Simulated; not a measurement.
# Sb8Mn8Eu4, a composed functional: a self-consistent calculation at fixed positions

Program: an electronic-structure code (development build), plane waves with its own PAW datasets. The cell is strained, with displaced atoms. It was generated, and needn't be a real material.

## Input

Lengths are in Å, energies in eV and positions fractional. Keys for the starting density, mixing and convergence are left out.

```yaml
crystal:
  lattice:
    - [4.924818, -0.034831, -7.571513]
    - [-4.671802, 8.002347, 0.186944]
    - [4.604517, 0.142063, 7.380419]
  atoms:
    - { symbol: Sb, position: [0.046283, 0.336938, 0.304759] }
    - { symbol: Sb, position: [0.027301, 0.830725, 0.293178] }
    - { symbol: Sb, position: [0.548032, 0.342739, 0.793688] }
    - { symbol: Sb, position: [0.52512, 0.823992, 0.793924] }
    - { symbol: Sb, position: [0.477545, 0.16531, 0.206672] }
    - { symbol: Sb, position: [0.460514, 0.668786, 0.202206] }
    - { symbol: Sb, position: [0.951468, 0.165283, 0.700135] }
    - { symbol: Sb, position: [0.9624, 0.667129, 0.703997] }
    - { symbol: Mn, position: [0.34791, 0.330908, 0.97421] }
    - { symbol: Mn, position: [0.348288, 0.837534, 0.981118] }
    - { symbol: Mn, position: [0.873193, 0.339432, 0.485415] }
    - { symbol: Mn, position: [0.86539, 0.842031, 0.470257] }
    - { symbol: Mn, position: [0.149419, 0.169173, 0.527876] }
    - { symbol: Mn, position: [0.137005, 0.663338, 0.5208] }
    - { symbol: Mn, position: [0.633466, 0.166328, 0.028903] }
    - { symbol: Mn, position: [0.653167, 0.670185, 0.026982] }
    - { symbol: Eu, position: [0.99426, 0.003843, 0.996716] }
    - { symbol: Eu, position: [0.003682, 0.494625, 0.007475] }
    - { symbol: Eu, position: [0.490596, 0.988513, 0.479109] }
    - { symbol: Eu, position: [0.498876, 0.498104, 0.503116] }
kpoints:
  mp_grid: { grid: [3, 3, 3], shift: [0.0, 0.5, 0.5] }
magnetization:
  spin_polarized: false
scf:
  occupations: { method: fermi_dirac }
  lower_state_search: "off"
hamiltonian:
  pseudopotentials: { kind: paw }
  xc:
    exchange: { pbe: { weight: 1.0, kappa: 0.876, mu: 0.2128 } }
    correlation: pbe
basis:
  ecutwfc: 420
```

## Result

- Free energy: -118023.9703 eV per cell, -5901.1985 eV per atom (its zero depends on the PAW datasets)
- Energy extrapolated to zero smearing: -118021.4004 eV per cell
- Valence electrons: 308
- k-points at the start of the run: 14
- Spin: not polarised

Electrons near each atom are the smooth valence density's integral over a sphere (radii in Å: Sb 1.40, Mn 1.40, Eu 1.40). The spheres may overlap, only waves up to 11 Å⁻¹ are summed, and the values aren't ionic charges.

| Atom | Electrons |
|---|---|
| Sb 1 | 13.16 |
| Sb 2 | 13.19 |
| Sb 3 | 13.11 |
| Sb 4 | 13.12 |
| Sb 5 | 13.20 |
| Sb 6 | 13.13 |
| Sb 7 | 13.15 |
| Sb 8 | 13.13 |
| Mn 9 | 13.96 |
| Mn 10 | 14.07 |
| Mn 11 | 14.08 |
| Mn 12 | 14.09 |
| Mn 13 | 14.01 |
| Mn 14 | 14.07 |
| Mn 15 | 14.08 |
| Mn 16 | 14.06 |
| Eu 17 | 14.64 |
| Eu 18 | 14.65 |
| Eu 19 | 14.65 |
| Eu 20 | 14.66 |

Long-wave Fourier components of the smooth valence density, as its integral over the cell times exp(-iG·r), in electrons:

| h k l | d, Å | Re | Im |
|---|---|---|---|
| 0 1 0 | 8.053 | -0.96 | 0.83 |
| 1 0 -1 | 7.470 | -28.9 | -0.58 |
| 1 0 0 | 7.319 | 2.49 | -1.22 |
| 1 -1 0 | 7.276 | -1.29 | 1.26 |
| 0 0 1 | 7.170 | -1.18 | -2.51 |
| 0 1 -1 | 6.991 | -0.54 | 3.58 |
| 1 -1 -1 | 5.543 | -0.55 | -3.99 |
| 1 1 -1 | 5.412 | -3.92 | -5.17 |
| 1 -1 1 | 4.761 | -0.06 | 1.04 |
| 0 1 1 | 4.505 | 2.89 | -2.68 |
| 1 1 0 | 4.504 | -1.60 | -0.01 |
| 1 -2 0 | 4.475 | -1.74 | -0.60 |
| 0 2 -1 | 4.372 | -1.69 | -1.18 |
| 2 -1 -1 | 4.337 | 2.98 | 9.27 |

This state isn't known to be the ground state.
